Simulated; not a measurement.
# Te4Be4, PBE: a self-consistent calculation at fixed positions

Program: an electronic-structure code (development build), plane waves with its own PAW datasets. The cell is disordered. It was generated, and needn't be a real material.

## Input

Lengths are in Å, energies in eV and positions fractional. Keys for the starting density, mixing and convergence are left out.

```yaml
crystal:
  lattice:
    - [6.394502, -0.197316, 0.210094]
    - [0.287619, 4.958204, -0.473652]
    - [-0.08417, -0.829244, 5.614266]
  atoms:
    - { symbol: Te, position: [0.816954, 0.618594, 0.623371] }
    - { symbol: Te, position: [0.990788, 0.803307, 0.176734] }
    - { symbol: Te, position: [0.370085, 0.59947, 0.828427] }
    - { symbol: Te, position: [0.755641, 0.228052, 0.962578] }
    - { symbol: Be, position: [0.568837, 0.717817, 0.261358] }
    - { symbol: Be, position: [0.489619, 0.226479, 0.373661] }
    - { symbol: Be, position: [0.127613, 0.206833, 0.555785] }
    - { symbol: Be, position: [0.178925, 0.289287, 0.130997] }
kpoints:
  mp_grid: { grid: [3, 4, 3], shift: [0.5, 0.5, 0.5] }
magnetization:
  spin_polarized: false
scf:
  occupations: { method: fermi_dirac }
  lower_state_search: "off"
hamiltonian:
  pseudopotentials: { kind: paw }
  xc: pbe
basis:
  ecutwfc: 420
```

## Result

- Free energy: -28284.9962 eV per cell, -3535.6245 eV per atom (its zero depends on the PAW datasets)
- Energy extrapolated to zero smearing: -28284.9268 eV per cell
- Valence electrons: 72
- k-points at the start of the run: 18
- Spin: not polarised

Electrons near each atom are the smooth valence density's integral over a sphere (radii in Å: Te 1.40, Be 1.31). The spheres may overlap, only waves up to 11 Å⁻¹ are summed, and the values aren't ionic charges.

| Atom | Electrons |
|---|---|
| Te 1 | 14.04 |
| Te 2 | 14.07 |
| Te 3 | 14.03 |
| Te 4 | 14.03 |
| Be 5 | 1.42 |
| Be 6 | 1.41 |
| Be 7 | 1.36 |
| Be 8 | 1.39 |

Long-wave Fourier components of the smooth valence density, as its integral over the cell times exp(-iG·r), in electrons:

| h k l | d, Å | Re | Im |
|---|---|---|---|
| 1 0 0 | 6.396 | 9.33 | 15.4 |
| 0 0 1 | 5.508 | 14.2 | 9.33 |
| 0 1 0 | 4.841 | -13.7 | 13.1 |
| 1 0 1 | 4.234 | -3.43 | -12.6 |
| 0 1 -1 | 4.167 | 3.59 | 9.22 |
| 1 0 -1 | 4.116 | 0.96 | 12.7 |
| 1 1 0 | 3.917 | 13.3 | 8.91 |
| 1 -1 0 | 3.806 | -0.06 | -7.09 |
| 1 1 -1 | 3.498 | 13.5 | 6.57 |
| 1 -1 1 | 3.485 | -21.3 | 6.82 |
| 0 1 1 | 3.267 | 4.61 | -21.8 |
| 2 0 0 | 3.198 | -6.72 | 17.8 |
| 1 1 1 | 2.955 | 29.1 | 10.7 |
| 1 -1 -1 | 2.867 | 0.90 | 10.8 |

This state isn't known to be the ground state.
